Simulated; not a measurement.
# PbVO3, PBE +U: a self-consistent calculation at fixed positions

Program: an electronic-structure code (development build), plane waves with its own PAW datasets. The cell is strained, with displaced atoms. It was generated, and needn't be a real material.

## Input

Lengths are in Å, energies in eV and positions fractional. Keys for the starting density, mixing and convergence are left out.

```yaml
crystal:
  lattice:
    - [3.861994, -0.01078, -0.011519]
    - [-0.01078, 3.849767, 0.011853]
    - [-0.014215, 0.014627, 4.66232]
  atoms:
    - { symbol: Pb, position: [0.001047, 0.996456, 0.988689] }
    - { symbol: V, position: [0.504205, 0.482674, 0.564041], spin: 2.0 }
    - { symbol: O, position: [0.501399, 0.475685, 0.205572] }
    - { symbol: O, position: [0.488947, 0.995166, 0.698546] }
    - { symbol: O, position: [0.990085, 0.481472, 0.685016] }
kpoints:
  mp_grid: { grid: [5, 5, 4], shift: [0.5, 0.5, 0.5] }
magnetization:
  spin_polarized: true
scf:
  occupations: { method: methfessel_paxton, width: 0.0171 }
hamiltonian:
  pseudopotentials: { kind: paw }
  xc: pbe
  hubbard:
    sites: [{ species: V, l: d, u_eff: 2.0 }]
    projectors: all-electron-ortho-atomic
basis:
  ecutwfc: 420
```

## Result

- Free energy: -16521.2962 eV per cell, -3304.2592 eV per atom (its zero depends on the PAW datasets)
- Energy extrapolated to zero smearing: -16521.2962 eV per cell
- Valence electrons: 45
- k-points at the start of the run: 50
- Spin: collinear
- Total spin moment of the cell: about 1.0 μB

Electrons near each atom are the smooth valence density's integral over a sphere (radii in Å: Pb 1.40, V 1.40, O 0.95). The spheres may overlap, only waves up to 11 Å⁻¹ are summed, and the values aren't ionic charges. The spin moments are the program's own, from other spheres that don't overlap.

| Atom | Electrons | Spin moment, μB |
|---|---|---|
| Pb 1 | 11.95 | 0.00 |
| V 2 | 13.24 | 0.72 |
| O 3 | 5.68 | -0.08 |
| O 4 | 5.70 | 0.00 |
| O 5 | 5.70 | 0.00 |

Eigenvalues of the Hubbard occupation matrices (spin up; spin down):

- V 2 3d: 0.26 0.28 0.28 0.35 0.99; 0.10 0.22 0.22 0.24 0.30

Long-wave Fourier components of the smooth valence density, as the integral over the cell of the density times exp(-iG·r), in electrons:

| h k l | d, Å | Re | Im |
|---|---|---|---|
| 0 0 1 | 4.662 | -1.61 | 9.61 |
| 1 0 0 | 3.862 | -5.25 | 0.21 |
| 0 1 0 | 3.850 | -5.11 | -2.02 |
| 1 0 -1 | 2.983 | 13.4 | -1.71 |
| 0 1 1 | 2.978 | 14.1 | 2.71 |
| 1 0 1 | 2.965 | 13.3 | 1.22 |
| 0 1 -1 | 2.959 | 13.9 | -0.75 |
| 1 -1 0 | 2.734 | 9.99 | -1.86 |
| 1 1 0 | 2.719 | 10.1 | 0.17 |
| 1 -1 -1 | 2.367 | 3.30 | 7.98 |
| 1 -1 1 | 2.350 | 2.77 | -6.94 |
| 1 1 1 | 2.349 | 4.19 | -7.25 |
| 1 1 -1 | 2.349 | 1.71 | 7.46 |
| 0 0 2 | 2.331 | 1.60 | -10.9 |

This state isn't known to be the ground state.
